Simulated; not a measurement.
# Rh3Mo3Au3, r2SCAN: a self-consistent calculation at fixed positions

Program: an electronic-structure code (development build), plane waves with its own PAW datasets. The cell is a known structure type with other elements put in, then strained and with its atoms displaced. It was generated, and needn't be a real material.

## Input

Lengths are in Å, energies in eV and positions fractional. Keys for the starting density, mixing and convergence are left out.

```yaml
crystal:
  lattice:
    - [6.425898, -0.033025, 0.036519]
    - [-3.24155, 5.590629, -0.010611]
    - [0.021269, 0.005144, 3.708332]
  atoms:
    - { symbol: Rh, position: [0.243791, 0.009699, 0.994146] }
    - { symbol: Rh, position: [0.732408, 0.769896, 0.977674] }
    - { symbol: Rh, position: [0.958072, 0.261259, 0.983827] }
    - { symbol: Mo, position: [0.582649, 0.976201, 0.552861] }
    - { symbol: Mo, position: [0.417596, 0.390242, 0.513535] }
    - { symbol: Mo, position: [0.023237, 0.624107, 0.475276] }
    - { symbol: Au, position: [0.022472, 0.027469, 0.544145] }
    - { symbol: Au, position: [0.348212, 0.661738, 0.014612] }
    - { symbol: Au, position: [0.661663, 0.328278, 0.056789] }
kpoints:
  mp_grid: { grid: [3, 3, 5], shift: [0.0, 0.0, 0.5] }
magnetization:
  spin_polarized: false
scf:
  occupations: { method: gaussian, width: 0.0268 }
  lower_state_search: "off"
hamiltonian:
  pseudopotentials: { kind: paw }
  xc: r2scan
basis:
  ecutwfc: 500
```

## Result

- Free energy: -73628.4563 eV per cell, -8180.9396 eV per atom (its zero depends on the PAW datasets)
- Energy extrapolated to zero smearing: -73628.4547 eV per cell
- Valence electrons: 150
- k-points at the start of the run: 23
- Spin: not polarised

Electrons near each atom are the smooth valence density's integral over a sphere (radii in Å: Rh 1.40, Mo 1.40, Au 1.40). The spheres may overlap, only waves up to 11 Å⁻¹ are summed, and the values aren't ionic charges.

| Atom | Electrons |
|---|---|
| Rh 1 | 16.93 |
| Rh 2 | 16.96 |
| Rh 3 | 16.99 |
| Mo 4 | 12.75 |
| Mo 5 | 12.76 |
| Mo 6 | 12.56 |
| Au 7 | 18.88 |
| Au 8 | 18.71 |
| Au 9 | 18.76 |

Long-wave Fourier components of the smooth valence density, as its integral over the cell times exp(-iG·r), in electrons:

| h k l | d, Å | Re | Im |
|---|---|---|---|
| 1 -1 0 | 5.592 | 5.77 | 2.46 |
| 0 1 0 | 5.574 | 9.56 | -1.79 |
| 1 0 0 | 5.542 | 2.63 | 0.33 |
| 0 0 1 | 3.708 | 23.2 | 3.58 |
| 1 -2 0 | 3.231 | 22.5 | -5.71 |
| 2 -1 0 | 3.213 | 3.31 | 0.63 |
| 1 1 0 | 3.203 | 17.3 | -8.93 |
| 1 -1 1 | 3.103 | -15.3 | 10.8 |
| 1 0 1 | 3.098 | -8.28 | 8.40 |
| 0 1 1 | 3.091 | -8.84 | 9.10 |
| 0 1 -1 | 3.083 | -5.45 | -9.39 |
| 1 -1 -1 | 3.078 | -3.34 | -2.39 |
| 1 0 -1 | 3.066 | -9.34 | 2.49 |
| 2 -2 0 | 2.796 | -0.62 | -3.92 |

This state isn't known to be the ground state.
